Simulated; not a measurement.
# BaMg2Li2Rb2, BLYP with spin-orbit coupling: a self-consistent calculation at fixed positions

Program: an electronic-structure code (development build), plane waves with its own PAW datasets. The cell is a known structure type with other elements put in, at an estimated volume. It was generated, and needn't be a real material.

## Input

Lengths are in Å, energies in eV and positions fractional. Keys for the starting density, mixing and convergence are left out.

```yaml
crystal:
  lattice:
    - [5.155236, 0.0, 0.0]
    - [-2.577618, 4.464566, 0.0]
    - [0.0, -2.976374, 9.750222]
  atoms:
    - { symbol: Ba, position: [0.0, 0.0, 0.0] }
    - { symbol: Mg, position: [0.86435, 0.7287, 0.59305] }
    - { symbol: Mg, position: [0.13565, 0.2713, 0.40695] }
    - { symbol: Li, position: [0.4296, 0.8592, 0.2888] }
    - { symbol: Li, position: [0.5704, 0.1408, 0.7112] }
    - { symbol: Rb, position: [0.75706, 0.51412, 0.27118] }
    - { symbol: Rb, position: [0.24294, 0.48588, 0.72882] }
kpoints:
  mp_grid: { grid: [4, 4, 2], shift: [0.0, 0.0, 0.5] }
magnetization:
  noncollinear: true
  spin_orbit: true
scf:
  occupations: { method: fermi_dirac }
hamiltonian:
  pseudopotentials: { kind: paw_fr }
  xc: blyp
basis:
  ecutwfc: 420
```

## Result

- Free energy: -16793.4348 eV per cell, -2399.0621 eV per atom (its zero depends on the PAW datasets)
- Energy extrapolated to zero smearing: -16793.3490 eV per cell
- Valence electrons: 54
- k-points at the start of the run: 10
- Spin: spinor wavefunctions, with every site's spin moment under 0.01 μB

Electrons near each atom are the smooth valence density's integral over a sphere (radii in Å: Ba 1.40, Mg 1.40, Li 1.40, Rb 1.40). The spheres may overlap, only waves up to 11 Å⁻¹ are summed, and the values aren't ionic charges.

| Atom | Electrons |
|---|---|
| Ba 1 | 7.34 |
| Mg 2 | 8.90 |
| Mg 3 | 8.90 |
| Li 4 | 2.52 |
| Li 5 | 2.52 |
| Rb 6 | 7.57 |
| Rb 7 | 7.57 |

Long-wave Fourier components of the smooth valence density, as its integral over the cell times exp(-iG·r), in electrons:

| h k l | d, Å | Re | Im |
|---|---|---|---|
| 0 0 1 | 9.750 | -10.7 | 0.00 |
| 0 0 2 | 4.875 | -3.54 | 0.00 |
| 0 1 -1 | 4.413 | 13.0 | 0.00 |
| 1 0 0 | 4.413 | 13.0 | 0.00 |
| 1 -1 0 | 4.413 | 13.0 | 0.00 |
| 0 1 0 | 4.270 | -5.37 | 0.00 |
| 1 0 -1 | 4.270 | -5.38 | 0.00 |
| 1 -1 1 | 4.270 | -5.38 | 0.00 |
| 0 1 -2 | 3.811 | -0.80 | 0.00 |
| 1 0 1 | 3.811 | -0.78 | 0.00 |
| 1 -1 -1 | 3.811 | -0.78 | 0.00 |
| 0 1 1 | 3.549 | 2.34 | 0.00 |
| 1 0 -2 | 3.549 | 2.34 | 0.00 |
| 1 -1 2 | 3.549 | 2.34 | 0.00 |

This state isn't known to be the ground state.
